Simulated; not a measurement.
# Ga6Ti4, RPBE +U: a self-consistent calculation at fixed positions

Program: an electronic-structure code (development build), plane waves with its own PAW datasets. The cell is strained, with displaced atoms. It was generated, and needn't be a real material.

## Input

Lengths are in Å, energies in eV and positions fractional. Keys for the starting density, mixing and convergence are left out.

```yaml
crystal:
  lattice:
    - [6.356841, -0.013401, -0.038543]
    - [-0.013401, 6.542242, -0.024343]
    - [-0.024595, -0.015534, 4.024545]
  atoms:
    - { symbol: Ga, position: [0.025802, 0.99418, 0.017632] }
    - { symbol: Ga, position: [0.483627, 0.505387, 0.522066] }
    - { symbol: Ga, position: [0.179873, 0.385745, 0.964291] }
    - { symbol: Ga, position: [0.633549, 0.156154, 0.967963] }
    - { symbol: Ga, position: [0.813866, 0.622716, 0.977906] }
    - { symbol: Ga, position: [0.415779, 0.8318, 0.021628] }
    - { symbol: Ti, position: [0.300519, 0.118965, 0.441604], spin: 1.0 }
    - { symbol: Ti, position: [0.903744, 0.333821, 0.471069], spin: -1.0 }
    - { symbol: Ti, position: [0.687378, 0.836019, 0.502702], spin: 1.0 }
    - { symbol: Ti, position: [0.126394, 0.716574, 0.49082], spin: -1.0 }
kpoints:
  mp_grid: { grid: [3, 3, 5], shift: [0.0, 0.0, 0.0] }
magnetization:
  spin_polarized: true
scf:
  occupations: { method: cold, width: 0.0829 }
hamiltonian:
  pseudopotentials: { kind: paw }
  xc: rpbe
  hubbard:
    projectors: all-electron-ortho-atomic
    sites: [{ species: Ti, l: d, u_eff: 2.04 }]
basis:
  ecutwfc: 420
```

## Result

- Free energy: -32742.4778 eV per cell, -3274.2478 eV per atom (its zero depends on the PAW datasets)
- Energy extrapolated to zero smearing: -32742.4781 eV per cell
- Valence electrons: 126
- k-points at the start of the run: 23
- Spin: collinear
- Total spin moment of the cell: about -0.5 μB

Electrons near each atom are the smooth valence density's integral over a sphere (radii in Å: Ga 1.40, Ti 1.40). The spheres may overlap, only waves up to 11 Å⁻¹ are summed, and the values aren't ionic charges. The spin moments are the program's own, from other spheres that don't overlap.

| Atom | Electrons | Spin moment, μB |
|---|---|---|
| Ga 1 | 12.21 | 0.00 |
| Ga 2 | 12.10 | 0.01 |
| Ga 3 | 12.18 | 0.00 |
| Ga 4 | 12.09 | 0.02 |
| Ga 5 | 12.24 | 0.00 |
| Ga 6 | 12.29 | 0.00 |
| Ti 7 | 10.89 | -0.50 |
| Ti 8 | 10.74 | -0.70 |
| Ti 9 | 11.01 | 0.25 |
| Ti 10 | 10.84 | 0.57 |

Long-wave Fourier components of the smooth valence density, as its integral over the cell times exp(-iG·r), in electrons:

| h k l | d, Å | Re | Im |
|---|---|---|---|
| 0 1 0 | 6.542 | 0.69 | 4.90 |
| 1 0 0 | 6.356 | 0.19 | -1.90 |
| 1 -1 0 | 4.569 | 1.24 | 1.52 |
| 1 1 0 | 4.549 | -7.19 | -5.59 |
| 0 0 1 | 4.024 | 6.30 | -0.47 |
| 0 1 -1 | 3.439 | 11.0 | 3.93 |
| 1 0 -1 | 3.419 | 9.41 | 4.68 |
| 0 1 1 | 3.416 | 11.6 | -7.69 |
| 1 0 1 | 3.381 | 1.72 | 1.14 |
| 0 2 0 | 3.271 | -2.03 | 2.02 |
| 2 0 0 | 3.178 | 0.28 | -4.15 |
| 1 1 -1 | 3.035 | 0.38 | 1.79 |
| 1 -1 -1 | 3.025 | -3.06 | 0.56 |
| 1 -1 1 | 3.015 | -7.99 | 2.68 |

This state isn't known to be the ground state.
